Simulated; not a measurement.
# EuPd, PBE: a self-consistent calculation at fixed positions

Program: an electronic-structure code (development build), plane waves with its own PAW datasets. The cell is a known structure type with other elements put in, then strained and with its atoms displaced. It was generated, and needn't be a real material.

## Input

Lengths are in Å, energies in eV and positions fractional. Keys for the starting density, mixing and convergence are left out.

```yaml
crystal:
  lattice:
    - [-0.00178, 3.021313, 3.032456]
    - [3.025702, -0.00331, 3.033987]
    - [3.02056, 3.017701, 0.001833]
  atoms:
    - { symbol: Eu, position: [0.92922, 0.00164, 0.046173] }
    - { symbol: Pd, position: [0.529204, 0.4729, 0.493418] }
kpoints:
  mp_grid: { grid: [5, 5, 5], shift: [0.0, 0.5, 0.0] }
magnetization:
  spin_polarized: false
scf:
  occupations: { method: fermi_dirac }
  lower_state_search: "off"
hamiltonian:
  pseudopotentials: { kind: paw }
  xc: pbe
basis:
  ecutwfc: 420
```

## Result

- Free energy: -15733.7532 eV per cell, -7866.8766 eV per atom (its zero depends on the PAW datasets)
- Energy extrapolated to zero smearing: -15733.3096 eV per cell
- Valence electrons: 35
- k-points at the start of the run: 63
- Spin: not polarised

Electrons near each atom are the smooth valence density's integral over a sphere (radii in Å: Eu 1.40, Pd 1.40). The spheres may overlap, only waves up to 11 Å⁻¹ are summed, and the values aren't ionic charges.

| Atom | Electrons |
|---|---|
| Eu 1 | 14.74 |
| Pd 2 | 17.28 |

Long-wave Fourier components of the smooth valence density, as its integral over the cell times exp(-iG·r), in electrons:

| h k l | d, Å | Re | Im |
|---|---|---|---|
| 0 1 0 | 3.498 | -1.97 | -2.33 |
| 1 0 0 | 3.495 | -2.97 | 7.09 |
| 1 1 1 | 3.493 | -2.26 | 1.20 |
| 0 0 1 | 3.490 | -2.59 | -3.66 |
| 1 1 0 | 3.032 | 20.6 | 3.92 |
| 0 1 1 | 3.024 | 20.7 | -0.39 |
| 1 0 1 | 3.021 | 21.2 | -0.18 |
| 1 2 1 | 2.142 | 14.5 | 2.49 |
| 2 1 1 | 2.140 | 13.5 | 2.38 |
| 0 1 -1 | 2.140 | 14.4 | 2.86 |
| 1 0 -1 | 2.140 | 12.8 | 2.58 |
| 1 -1 0 | 2.140 | 13.5 | 0.05 |
| 1 1 2 | 2.135 | 14.6 | -0.38 |
| 1 2 0 | 1.828 | -1.65 | 1.05 |

This state isn't known to be the ground state.
